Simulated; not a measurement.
# Ca2Ni4O8, PBEsol: a self-consistent calculation at fixed positions

Program: an electronic-structure code (development build), plane waves with its own PAW datasets. The cell is a known structure type with other elements put in, at an estimated volume. It was generated, and needn't be a real material.

## Input

Lengths are in Å, energies in eV and positions fractional. Keys for the starting density, mixing and convergence are left out.

```yaml
crystal:
  lattice:
    - [0.0, 5.58529151, 0.0]
    - [5.58529151, 0.0, 0.0]
    - [2.79264575, 2.79264575, -4.68472955]
  atoms:
    - { symbol: Ca, position: [0.375, 0.125, 0.75] }
    - { symbol: Ca, position: [0.625, 0.875, 0.25] }
    - { symbol: Ni, position: [0.5, 0.5, 0.0] }
    - { symbol: Ni, position: [0.0, 0.5, 0.5] }
    - { symbol: Ni, position: [0.0, 0.5, 0.0] }
    - { symbol: Ni, position: [0.0, 0.0, 0.5] }
    - { symbol: O, position: [0.3714, 0.4786, 0.35] }
    - { symbol: O, position: [0.9786, 0.2786, 0.85] }
    - { symbol: O, position: [0.7786, 0.1714, 0.35] }
    - { symbol: O, position: [0.6714, 0.8714, 0.85] }
    - { symbol: O, position: [0.6286, 0.5214, 0.65] }
    - { symbol: O, position: [0.0214, 0.7214, 0.15] }
    - { symbol: O, position: [0.2214, 0.8286, 0.65] }
    - { symbol: O, position: [0.3286, 0.1286, 0.15] }
kpoints:
  mp_grid: { grid: [4, 4, 4], shift: [0.0, 0.0, 0.0] }
magnetization:
  spin_polarized: false
scf:
  occupations: { method: fermi_dirac, width: 0.0298 }
  lower_state_search: "off"
hamiltonian:
  pseudopotentials: { kind: paw }
  xc: pbesol
basis:
  ecutwfc: 420
```

## Result

- Free energy: -31293.3554 eV per cell, -2235.2397 eV per atom (its zero depends on the PAW datasets)
- Energy extrapolated to zero smearing: -31293.3228 eV per cell
- Valence electrons: 140
- k-points at the start of the run: 14
- Spin: not polarised

Electrons near each atom are the smooth valence density's integral over a sphere (radii in Å: Ca 1.40, Ni 1.38, O 0.95). The spheres may overlap, only waves up to 11 Å⁻¹ are summed, and the values aren't ionic charges.

| Atom | Electrons |
|---|---|
| Ca 1 | 8.82 |
| Ca 2 | 8.82 |
| Ni 3 | 18.44 |
| Ni 4 | 18.44 |
| Ni 5 | 18.44 |
| Ni 6 | 18.44 |
| O 7 | 5.62 |
| O 8 | 5.62 |
| O 9 | 5.62 |
| O 10 | 5.62 |
| O 11 | 5.62 |
| O 12 | 5.62 |
| O 13 | 5.62 |
| O 14 | 5.62 |

Long-wave Fourier components of the smooth valence density, as its integral over the cell times exp(-iG·r), in electrons:

| h k l | d, Å | Re | Im |
|---|---|---|---|
| 0 1 0 | 4.798 | -20.7 | 0.00 |
| 1 0 0 | 4.798 | 20.7 | 0.00 |
| 0 1 1 | 4.798 | -20.7 | 0.00 |
| 1 0 1 | 4.798 | -20.7 | 0.00 |
| 1 1 2 | 3.020 | 6.73 | 0.00 |
| 1 -1 1 | 3.020 | 6.73 | 0.00 |
| 1 -1 -1 | 3.020 | -6.73 | 0.00 |
| 1 1 0 | 3.020 | -6.73 | 0.00 |
| 0 2 1 | 2.793 | -9.23 | 0.00 |
| 2 0 1 | 2.793 | 9.23 | 0.00 |
| 0 1 2 | 2.726 | -22.9 | 0.00 |
| 0 1 -1 | 2.726 | -22.9 | 0.00 |
| 1 0 2 | 2.726 | 22.9 | 0.00 |
| 1 0 -1 | 2.726 | -22.9 | 0.00 |

This state isn't known to be the ground state.
